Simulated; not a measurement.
# Sm2Bi2, r2SCAN +U: a self-consistent calculation at fixed positions

Program: an electronic-structure code (development build), plane waves with its own PAW datasets. The cell matches entry 9008715 of the Crystallography Open Database, at 1.001 times its volume per atom.

## Input

Lengths are in Å, energies in eV and positions fractional. Keys for the starting density, mixing and convergence are left out.

```yaml
crystal:
  lattice:
    - [0.0, 6.36482285, 6.36482285]
    - [3.18241142, 0.0, 3.18241142]
    - [3.18241142, 3.18241142, 0.0]
  atoms:
    - { symbol: Sm, position: [0.0, 0.0, 0.0], spin: 5.0 }
    - { symbol: Sm, position: [0.5, 0.0, 0.0], spin: -5.0 }
    - { symbol: Bi, position: [0.25, 0.5, 0.5] }
    - { symbol: Bi, position: [0.75, 0.5, 0.5] }
kpoints:
  mp_grid: { grid: [3, 5, 5], shift: [0.5, 0.5, 0.5] }
magnetization:
  spin_polarized: true
scf:
  occupations: { method: fermi_dirac, width: 0.1028 }
hamiltonian:
  pseudopotentials: { kind: paw }
  xc: r2scan
  hubbard:
    projectors: all-electron-ortho-atomic
    sites: [{ species: Sm, l: f, u: 7.46, j: 0.46 }]
basis:
  ecutwfc: 500
```

## Result

- Free energy: -41341.2713 eV per cell, -10335.3178 eV per atom (its zero depends on the PAW datasets)
- Energy extrapolated to zero smearing: -41341.2623 eV per cell
- Valence electrons: 62
- k-points at the start of the run: 38 (the crystal's symmetry wasn't imposed)
- Spin: collinear
- Total spin moment of the cell: about 0.0 μB

Electrons near each atom are the smooth valence density's integral over a sphere (radii in Å: Sm 1.40, Bi 1.40). The spheres may overlap, only waves up to 11 Å⁻¹ are summed, and the values aren't ionic charges. The spin moments are the program's own, from other spheres that don't overlap.

| Atom | Electrons | Spin moment, μB |
|---|---|---|
| Sm 1 | 13.52 | 5.14 |
| Sm 2 | 13.52 | -5.14 |
| Bi 3 | 13.12 | 0.00 |
| Bi 4 | 13.12 | 0.00 |

Long-wave Fourier components of the smooth valence density, as its integral over the cell times exp(-iG·r), in electrons:

| h k l | d, Å | Re | Im |
|---|---|---|---|
| 2 0 0 | 3.675 | 0.90 | 0.00 |
| 2 1 1 | 3.675 | 0.91 | 0.00 |
| 0 0 1 | 3.675 | 0.90 | 0.00 |
| 0 1 0 | 3.675 | 0.90 | 0.00 |
| 2 0 1 | 3.182 | 34.9 | 0.00 |
| 2 1 0 | 3.182 | 34.9 | 0.00 |
| 0 1 1 | 3.182 | 34.9 | 0.00 |
| 3 0 1 | 2.450 | -0.03 | 0.00 |
| 1 -1 -1 | 2.450 | 0.03 | 0.00 |
| 4 1 1 | 2.250 | 22.8 | 0.00 |
| 2 -1 0 | 2.250 | 22.7 | 0.00 |
| 2 0 -1 | 2.250 | 22.8 | 0.00 |
| 0 1 -1 | 2.250 | 22.7 | 0.00 |
| 2 1 2 | 2.250 | 22.8 | 0.00 |

This state isn't known to be the ground state. An open f shell has many self-consistent states, and a run often ends in a higher one.
